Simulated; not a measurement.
# Y4Na4O8, RPBE: a self-consistent calculation at fixed positions

Program: an electronic-structure code (development build), plane waves with its own PAW datasets. The cell matches entry 2106965 of the Crystallography Open Database, at 1.037 times its volume per atom.

## Input

Lengths are in Å, energies in eV and positions fractional. Keys for the starting density, mixing and convergence are left out.

```yaml
crystal:
  lattice:
    - [5.0552386, 6.66947394, 0.0]
    - [5.0552386, -6.66947394, 0.0]
    - [5.12581965, 0.0, -3.34912846]
  atoms:
    - { symbol: "Y", position: [0.312, 0.688, 0.75] }
    - { symbol: "Y", position: [0.688, 0.312, 0.25] }
    - { symbol: Na, position: [0.562, 0.438, 0.75] }
    - { symbol: Na, position: [0.438, 0.562, 0.25] }
    - { symbol: "Y", position: [0.046, 0.954, 0.75] }
    - { symbol: "Y", position: [0.954, 0.046, 0.25] }
    - { symbol: O, position: [0.562, 0.938, 0.71] }
    - { symbol: O, position: [0.062, 0.438, 0.79] }
    - { symbol: O, position: [0.438, 0.062, 0.29] }
    - { symbol: O, position: [0.938, 0.562, 0.21] }
    - { symbol: Na, position: [0.812, 0.188, 0.75] }
    - { symbol: Na, position: [0.188, 0.812, 0.25] }
    - { symbol: O, position: [0.2935, 0.1685, 0.75] }
    - { symbol: O, position: [0.8315, 0.7065, 0.75] }
    - { symbol: O, position: [0.7065, 0.8315, 0.25] }
    - { symbol: O, position: [0.1685, 0.2935, 0.25] }
kpoints:
  mp_grid: { grid: [4, 4, 5], shift: [0.5, 0.5, 0.5] }
magnetization:
  spin_polarized: false
scf:
  occupations: { method: fermi_dirac, width: 0.0108 }
  lower_state_search: "off"
hamiltonian:
  pseudopotentials: { kind: paw }
  xc: rpbe
basis:
  ecutwfc: 420
```

## Result

- Free energy: -25955.7779 eV per cell, -1622.2361 eV per atom (its zero depends on the PAW datasets)
- Energy extrapolated to zero smearing: -25955.7779 eV per cell
- Valence electrons: 128
- k-points at the start of the run: 26
- Spin: not polarised

Electrons near each atom are the smooth valence density's integral over a sphere (radii in Å: Y 1.40, Na 1.40, O 0.95). The spheres may overlap, only waves up to 11 Å⁻¹ are summed, and the values aren't ionic charges.

| Atom | Electrons |
|---|---|
| Y 1 | 9.02 |
| Y 2 | 9.02 |
| Na 3 | 8.41 |
| Na 4 | 8.41 |
| Y 5 | 9.04 |
| Y 6 | 9.04 |
| O 7 | 5.67 |
| O 8 | 5.67 |
| O 9 | 5.67 |
| O 10 | 5.67 |
| Na 11 | 8.39 |
| Na 12 | 8.39 |
| O 13 | 5.70 |
| O 14 | 5.70 |
| O 15 | 5.70 |
| O 16 | 5.70 |

Long-wave Fourier components of the smooth valence density, as its integral over the cell times exp(-iG·r), in electrons:

| h k l | d, Å | Re | Im |
|---|---|---|---|
| 1 -1 0 | 6.670 | 2.09 | 0.00 |
| 0 1 1 | 5.194 | -5.39 | 0.00 |
| 1 0 1 | 5.194 | 5.39 | 0.00 |
| 0 1 0 | 5.109 | 3.27 | 0.00 |
| 1 0 0 | 5.109 | 3.27 | 0.00 |
| 0 2 1 | 4.028 | 2.22 | 0.00 |
| 2 0 1 | 4.028 | -2.22 | 0.00 |
| 2 -1 1 | 3.491 | -2.67 | 0.00 |
| 1 -2 -1 | 3.491 | 2.67 | 0.00 |
| 1 -2 0 | 3.465 | 1.55 | 0.00 |
| 2 -1 0 | 3.465 | 1.55 | 0.00 |
| 2 -2 0 | 3.335 | 5.54 | 0.00 |
| 1 -1 1 | 2.993 | -1.17 | 0.00 |
| 1 -1 -1 | 2.993 | 1.17 | 0.00 |

This state isn't known to be the ground state.
